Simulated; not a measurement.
# Co2Ga2Cl8, a composed functional +U: a self-consistent calculation at fixed positions

Program: an electronic-structure code (development build), plane waves with its own PAW datasets. The cell is a known structure type with other elements put in, then strained and with its atoms displaced. It was generated, and needn't be a real material.

## Input

Lengths are in Å, energies in eV and positions fractional. Keys for the starting density, mixing and convergence are left out.

```yaml
crystal:
  lattice:
    - [5.232444, -0.047476, 0.063819]
    - [-0.047476, 5.262998, -0.00219]
    - [0.12029, -0.004127, 10.011007]
  atoms:
    - { symbol: Co, position: [0.044213, 0.016044, 0.486609] }
    - { symbol: Co, position: [0.035938, 0.952524, 0.007436] }
    - { symbol: Ga, position: [0.971813, 0.555972, 0.244888] }
    - { symbol: Ga, position: [0.492026, 0.984478, 0.741019] }
    - { symbol: Cl, position: [0.274161, 0.250488, 0.363048] }
    - { symbol: Cl, position: [0.239129, 0.735814, 0.606327] }
    - { symbol: Cl, position: [0.819796, 0.740982, 0.39854] }
    - { symbol: Cl, position: [0.752664, 0.178673, 0.618888] }
    - { symbol: Cl, position: [0.231276, 0.754777, 0.120691] }
    - { symbol: Cl, position: [0.292481, 0.19165, 0.832093] }
    - { symbol: Cl, position: [0.768969, 0.289917, 0.131532] }
    - { symbol: Cl, position: [0.717363, 0.779727, 0.885189] }
kpoints:
  mp_grid: { grid: [4, 4, 2], shift: [0.5, 0.0, 0.0] }
magnetization:
  spin_polarized: false
scf:
  occupations: { method: fermi_dirac }
  lower_state_search: "off"
hamiltonian:
  pseudopotentials: { kind: paw }
  xc: { exchange: { b88: 0.8, pbe: 0.2 }, correlation: lda }
  hubbard:
    projectors: all-electron-ortho-atomic
    sites: [{ species: Co, l: d, u_eff: 4.56 }]
basis:
  ecutwfc: 420
```

## Result

- Free energy: -26776.2615 eV per cell, -2231.3551 eV per atom (its zero depends on the PAW datasets)
- Energy extrapolated to zero smearing: -26776.2486 eV per cell
- Valence electrons: 116
- k-points at the start of the run: 16
- Spin: not polarised

Electrons near each atom are the smooth valence density's integral over a sphere (radii in Å: Co 1.39, Ga 1.40, Cl 1.28). The spheres may overlap, only waves up to 11 Å⁻¹ are summed, and the values aren't ionic charges.

| Atom | Electrons |
|---|---|
| Co 1 | 17.28 |
| Co 2 | 17.00 |
| Ga 3 | 12.83 |
| Ga 4 | 13.44 |
| Cl 5 | 6.36 |
| Cl 6 | 6.36 |
| Cl 7 | 6.59 |
| Cl 8 | 6.48 |
| Cl 9 | 6.76 |
| Cl 10 | 6.75 |
| Cl 11 | 6.34 |
| Cl 12 | 6.36 |

Eigenvalues of the Hubbard occupation matrices (for one spin):

- Co 1 3d: 0.13 0.94 0.95 0.97 0.98
- Co 2 3d: 0.11 0.94 0.96 0.98 0.99

Long-wave Fourier components of the smooth valence density, as its integral over the cell times exp(-iG·r), in electrons:

| h k l | d, Å | Re | Im |
|---|---|---|---|
| 0 0 1 | 10.009 | -2.50 | -1.78 |
| 0 1 0 | 5.262 | 33.7 | 8.75 |
| 1 0 0 | 5.231 | 29.9 | -6.58 |
| 0 0 2 | 5.004 | 8.07 | -1.69 |
| 1 0 1 | 4.683 | 0.64 | -24.5 |
| 0 1 -1 | 4.659 | -4.13 | -17.1 |
| 0 1 1 | 4.657 | 0.76 | 29.7 |
| 1 0 -1 | 4.590 | -2.70 | 28.1 |
| 1 -1 0 | 3.744 | 5.79 | -16.9 |
| 1 1 0 | 3.677 | 6.84 | -0.58 |
| 1 0 2 | 3.660 | 28.0 | -5.50 |
| 0 1 -2 | 3.627 | 24.3 | 2.35 |
| 0 1 2 | 3.626 | 26.0 | 6.33 |
| 1 0 -2 | 3.573 | 26.7 | -3.98 |

This state isn't known to be the ground state.
